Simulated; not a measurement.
# Br6Yb2, r2SCAN: a self-consistent calculation at fixed positions

Program: an electronic-structure code (development build), plane waves with its own PAW datasets. The cell is a known structure type with other elements put in, at an estimated volume. It was generated, and needn't be a real material.

## Input

Lengths are in Å, energies in eV and positions fractional. Keys for the starting density, mixing and convergence are left out.

```yaml
crystal:
  lattice:
    - [3.59098732, 6.19600933, 0.0]
    - [3.59098732, -6.19600933, 0.0]
    - [2.39526069, 0.0, -6.23986942]
  atoms:
    - { symbol: Br, position: [0.211, 0.211, 0.753] }
    - { symbol: Br, position: [0.789, 0.789, 0.247] }
    - { symbol: Yb, position: [0.166, 0.834, 0.0] }
    - { symbol: Yb, position: [0.834, 0.166, 0.0] }
    - { symbol: Br, position: [0.408, 0.05, 0.24] }
    - { symbol: Br, position: [0.95, 0.592, 0.76] }
    - { symbol: Br, position: [0.592, 0.95, 0.76] }
    - { symbol: Br, position: [0.05, 0.408, 0.24] }
kpoints:
  mp_grid: { grid: [3, 3, 3], shift: [0.0, 0.0, 0.0] }
magnetization:
  spin_polarized: false
scf:
  occupations: { method: gaussian, width: 0.1162 }
  lower_state_search: standard
hamiltonian:
  pseudopotentials: { kind: paw }
  xc: r2scan
basis:
  ecutwfc: 500
```

## Result

- Free energy: -44383.0294 eV per cell, -5547.8787 eV per atom (its zero depends on the PAW datasets)
- Energy extrapolated to zero smearing: -44382.9660 eV per cell
- Valence electrons: 90
- k-points at the start of the run: 10
- Spin: not polarised

Electrons near each atom are the smooth valence density's integral over a sphere (radii in Å: Br 1.40, Yb 1.40). The spheres may overlap, only waves up to 11 Å⁻¹ are summed, and the values aren't ionic charges.

| Atom | Electrons |
|---|---|
| Br 1 | 6.13 |
| Br 2 | 6.13 |
| Yb 3 | 21.99 |
| Yb 4 | 21.99 |
| Br 5 | 6.14 |
| Br 6 | 6.14 |
| Br 7 | 6.14 |
| Br 8 | 6.14 |

Long-wave Fourier components of the smooth valence density, as the integral over the cell of the density times exp(-iG·r), in electrons:

| h k l | d, Å | Re | Im |
|---|---|---|---|
| 0 0 1 | 6.240 | 44.3 | 0.00 |
| 1 -1 0 | 6.196 | -23.8 | 0.00 |
| 0 1 0 | 5.897 | 25.2 | 0.00 |
| 1 0 0 | 5.897 | 25.2 | 0.00 |
| 0 1 1 | 5.177 | 21.8 | 0.00 |
| 1 0 1 | 5.177 | 21.8 | 0.00 |
| 1 -1 1 | 4.397 | -19.7 | 0.00 |
| 1 -1 -1 | 4.397 | -19.7 | 0.00 |
| 0 1 -1 | 3.738 | 17.6 | 0.00 |
| 1 0 -1 | 3.738 | 17.6 | 0.00 |
| 1 1 1 | 3.527 | 34.0 | 0.00 |
| 1 -2 0 | 3.517 | -35.5 | 0.00 |
| 2 -1 0 | 3.517 | -35.5 | 0.00 |
| 1 1 0 | 3.353 | 15.4 | 0.00 |

This state isn't known to be the ground state.
